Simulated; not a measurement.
# LaCo2B2, r2SCAN: a self-consistent calculation at fixed positions

Program: an electronic-structure code (development build), plane waves with its own PAW datasets. The cell is strained, with displaced atoms. It was generated, and needn't be a real material.

## Input

Lengths are in Å, energies in eV and positions fractional. Keys for the starting density, mixing and convergence are left out.

```yaml
crystal:
  lattice:
    - [-0.06244, 3.484645, -0.03656]
    - [3.661073, -0.06244, 0.05027]
    - [1.728307, 1.762746, -5.075223]
  atoms:
    - { symbol: La, position: [0.010914, 0.081979, 0.985305] }
    - { symbol: Co, position: [0.692451, 0.217265, 0.561489] }
    - { symbol: Co, position: [0.241757, 0.793305, 0.486148] }
    - { symbol: B, position: [0.298659, 0.354581, 0.289324] }
    - { symbol: B, position: [0.596414, 0.579164, 0.800272] }
kpoints:
  mp_grid: { grid: [6, 5, 4], shift: [0.0, 0.5, 0.5] }
magnetization:
  spin_polarized: false
scf:
  occupations: { method: fermi_dirac }
  lower_state_search: "off"
hamiltonian:
  pseudopotentials: { kind: paw }
  xc: r2scan
basis:
  ecutwfc: 500
```

## Result

- Free energy: -16840.0475 eV per cell, -3368.0095 eV per atom (its zero depends on the PAW datasets)
- Energy extrapolated to zero smearing: -16839.9947 eV per cell
- Valence electrons: 51
- k-points at the start of the run: 60
- Spin: not polarised

Electrons near each atom are the smooth valence density's integral over a sphere (radii in Å: La 1.40, Co 1.39, B 1.15). The spheres may overlap, only waves up to 11 Å⁻¹ are summed, and the values aren't ionic charges.

| Atom | Electrons |
|---|---|
| La 1 | 8.51 |
| Co 2 | 17.09 |
| Co 3 | 17.01 |
| B 4 | 2.75 |
| B 5 | 2.80 |

Long-wave Fourier components of the smooth valence density, as its integral over the cell times exp(-iG·r), in electrons:

| h k l | d, Å | Re | Im |
|---|---|---|---|
| 0 0 1 | 5.080 | -21.6 | 5.07 |
| 0 1 0 | 3.472 | 8.32 | -3.28 |
| 0 1 1 | 3.413 | 2.26 | -1.92 |
| 1 0 1 | 3.315 | -0.12 | -0.17 |
| 1 0 0 | 3.274 | -1.13 | -1.76 |
| 1 -1 0 | 2.567 | -17.7 | -4.00 |
| 0 0 2 | 2.540 | 20.5 | -4.35 |
| 0 1 -1 | 2.519 | -7.05 | -2.20 |
| 1 1 1 | 2.480 | -18.0 | -1.26 |
| 1 0 2 | 2.453 | 10.5 | -0.60 |
| 0 1 2 | 2.452 | -1.22 | 0.36 |
| 1 0 -1 | 2.404 | 11.5 | 3.35 |
| 1 -1 1 | 2.323 | 22.7 | 2.96 |
| 1 -1 -1 | 2.261 | 21.0 | 8.57 |

This state isn't known to be the ground state.
